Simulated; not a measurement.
# C2O10As2Na2, a composed functional: a self-consistent calculation at fixed positions

Program: an electronic-structure code (development build), plane waves with its own PAW datasets. The cell is a known structure type with other elements put in, then strained and with its atoms displaced. It was generated, and needn't be a real material.

## Input

Lengths are in Å, energies in eV and positions fractional. Keys for the starting density, mixing and convergence are left out.

```yaml
crystal:
  lattice:
    - [4.760329, 0.030743, 0.002756]
    - [0.067615, 10.561145, 0.064488]
    - [0.002479, 0.026375, 4.381719]
  atoms:
    - { symbol: C, position: [0.010574, 0.522575, 0.386244] }
    - { symbol: C, position: [0.533864, 0.008361, 0.539257] }
    - { symbol: O, position: [0.24535, 0.996377, 0.698807] }
    - { symbol: O, position: [0.775641, 0.488255, 0.284997] }
    - { symbol: O, position: [0.750269, 0.001062, 0.713287] }
    - { symbol: O, position: [0.247823, 0.510133, 0.259938] }
    - { symbol: O, position: [0.964546, 0.799696, 0.205877] }
    - { symbol: O, position: [0.550676, 0.295752, 0.747264] }
    - { symbol: O, position: [0.988665, 0.204735, 0.231013] }
    - { symbol: O, position: [0.488408, 0.712658, 0.754714] }
    - { symbol: O, position: [0.499264, 0.987684, 0.233545] }
    - { symbol: O, position: [0.0033, 0.51959, 0.721466] }
    - { symbol: As, position: [0.030525, 0.995884, 0.228657] }
    - { symbol: As, position: [0.504825, 0.501546, 0.74566] }
    - { symbol: Na, position: [0.974694, 0.246151, 0.742719] }
    - { symbol: Na, position: [0.537577, 0.730414, 0.228787] }
kpoints:
  mp_grid: { grid: [4, 2, 4], shift: [0.0, 0.5, 0.0] }
magnetization:
  spin_polarized: false
scf:
  occupations: { method: fermi_dirac }
  lower_state_search: "off"
hamiltonian:
  pseudopotentials: { kind: paw }
  xc: { exchange: { rpbe: 0.66, pbe: 0.34 }, correlation: lyp }
basis:
  ecutwfc: 420
```

## Result

- Free energy: -18879.8311 eV per cell, -1179.9894 eV per atom (its zero depends on the PAW datasets)
- Energy extrapolated to zero smearing: -18879.5820 eV per cell
- Valence electrons: 116
- k-points at the start of the run: 16
- Spin: not polarised

Electrons near each atom are the smooth valence density's integral over a sphere (radii in Å: C 1.06, O 0.95, As 1.40, Na 1.40). The spheres may overlap, only waves up to 11 Å⁻¹ are summed, and the values aren't ionic charges.

| Atom | Electrons |
|---|---|
| C 1 | 5.59 |
| C 2 | 4.97 |
| O 3 | 5.58 |
| O 4 | 5.92 |
| O 5 | 5.86 |
| O 6 | 5.92 |
| O 7 | 5.36 |
| O 8 | 5.35 |
| O 9 | 5.35 |
| O 10 | 5.36 |
| O 11 | 5.76 |
| O 12 | 5.66 |
| As 13 | 13.48 |
| As 14 | 13.37 |
| Na 15 | 8.53 |
| Na 16 | 8.53 |

Long-wave Fourier components of the smooth valence density, as its integral over the cell times exp(-iG·r), in electrons:

| h k l | d, Å | Re | Im |
|---|---|---|---|
| 0 1 0 | 10.560 | -0.35 | 2.02 |
| 0 2 0 | 5.280 | 29.1 | -2.51 |
| 1 0 0 | 4.760 | 1.21 | 4.13 |
| 0 0 1 | 4.381 | -5.36 | -0.96 |
| 1 1 0 | 4.361 | 15.2 | -16.0 |
| 1 -1 0 | 4.319 | 11.9 | 12.4 |
| 0 1 1 | 4.064 | 16.2 | -13.0 |
| 0 1 -1 | 4.030 | -12.6 | 17.2 |
| 1 2 0 | 3.558 | -1.33 | -6.70 |
| 0 3 0 | 3.520 | 1.72 | 4.89 |
| 1 -2 0 | 3.513 | 2.61 | -6.09 |
| 0 2 1 | 3.392 | -8.60 | -0.88 |
| 0 2 -1 | 3.352 | -9.65 | 2.85 |
| 1 0 1 | 3.225 | -0.93 | -18.3 |

This state isn't known to be the ground state.
